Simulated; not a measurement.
# N2Li5Ca, a composed functional: a self-consistent calculation at fixed positions

Program: an electronic-structure code (development build), plane waves with its own PAW datasets. The cell is a known structure type with other elements put in, at an estimated volume. It was generated, and needn't be a real material.

## Input

Lengths are in Å, energies in eV and positions fractional. Keys for the starting density, mixing and convergence are left out.

```yaml
crystal:
  lattice:
    - [3.992495, 0.0, 0.0]
    - [0.0, 3.992495, 0.0]
    - [0.0, 0.0, 5.542167]
  atoms:
    - { symbol: "N", position: [0.5, 0.5, 0.0] }
    - { symbol: Li, position: [0.5, 0.0, 0.25] }
    - { symbol: Li, position: [0.0, 0.5, 0.25] }
    - { symbol: Li, position: [0.5, 0.0, 0.75] }
    - { symbol: Li, position: [0.0, 0.5, 0.75] }
    - { symbol: "N", position: [0.0, 0.0, 0.5] }
    - { symbol: Li, position: [0.0, 0.0, 0.0] }
    - { symbol: Ca, position: [0.5, 0.5, 0.5] }
kpoints:
  mp_grid: { grid: [5, 5, 3], shift: [0.0, 0.0, 0.0] }
magnetization:
  spin_polarized: false
scf:
  occupations: { method: gaussian, width: 0.1367 }
  lower_state_search: "off"
hamiltonian:
  pseudopotentials: { kind: paw }
  xc: { exchange: slater, correlation: none }
basis:
  ecutwfc: 420
```

## Result

- Free energy: -3434.1533 eV per cell, -429.2692 eV per atom (its zero depends on the PAW datasets)
- Energy extrapolated to zero smearing: -3434.1415 eV per cell
- Valence electrons: 35
- k-points at the start of the run: 12
- Spin: not polarised

Electrons near each atom are the smooth valence density's integral over a sphere (radii in Å: N 1.02, Li 1.40, Ca 1.40). The spheres may overlap, only waves up to 11 Å⁻¹ are summed, and the values aren't ionic charges.

| Atom | Electrons |
|---|---|
| N 1 | 4.47 |
| Li 2 | 3.02 |
| Li 3 | 3.02 |
| Li 4 | 3.02 |
| Li 5 | 3.02 |
| N 6 | 4.49 |
| Li 7 | 2.71 |
| Ca 8 | 8.78 |

Long-wave Fourier components of the smooth valence density, as its integral over the cell times exp(-iG·r), in electrons:

| h k l | d, Å | Re | Im |
|---|---|---|---|
| 0 0 1 | 5.542 | -5.63 | 0.00 |
| 0 1 0 | 3.993 | -4.77 | 0.00 |
| 1 0 0 | 3.993 | -4.77 | 0.00 |
| 0 1 1 | 3.240 | 0.58 | 0.00 |
| 0 1 -1 | 3.240 | 0.58 | 0.00 |
| 1 0 1 | 3.240 | 0.58 | 0.00 |
| 1 0 -1 | 3.240 | 0.58 | 0.00 |
| 1 1 0 | 2.823 | 6.27 | 0.00 |
| 1 -1 0 | 2.823 | 6.27 | 0.00 |
| 0 0 2 | 2.771 | 6.28 | 0.00 |
| 1 1 1 | 2.516 | -3.06 | 0.00 |
| 1 1 -1 | 2.516 | -3.06 | 0.00 |
| 1 -1 1 | 2.516 | -3.06 | 0.00 |
| 1 -1 -1 | 2.516 | -3.06 | 0.00 |

This state isn't known to be the ground state.
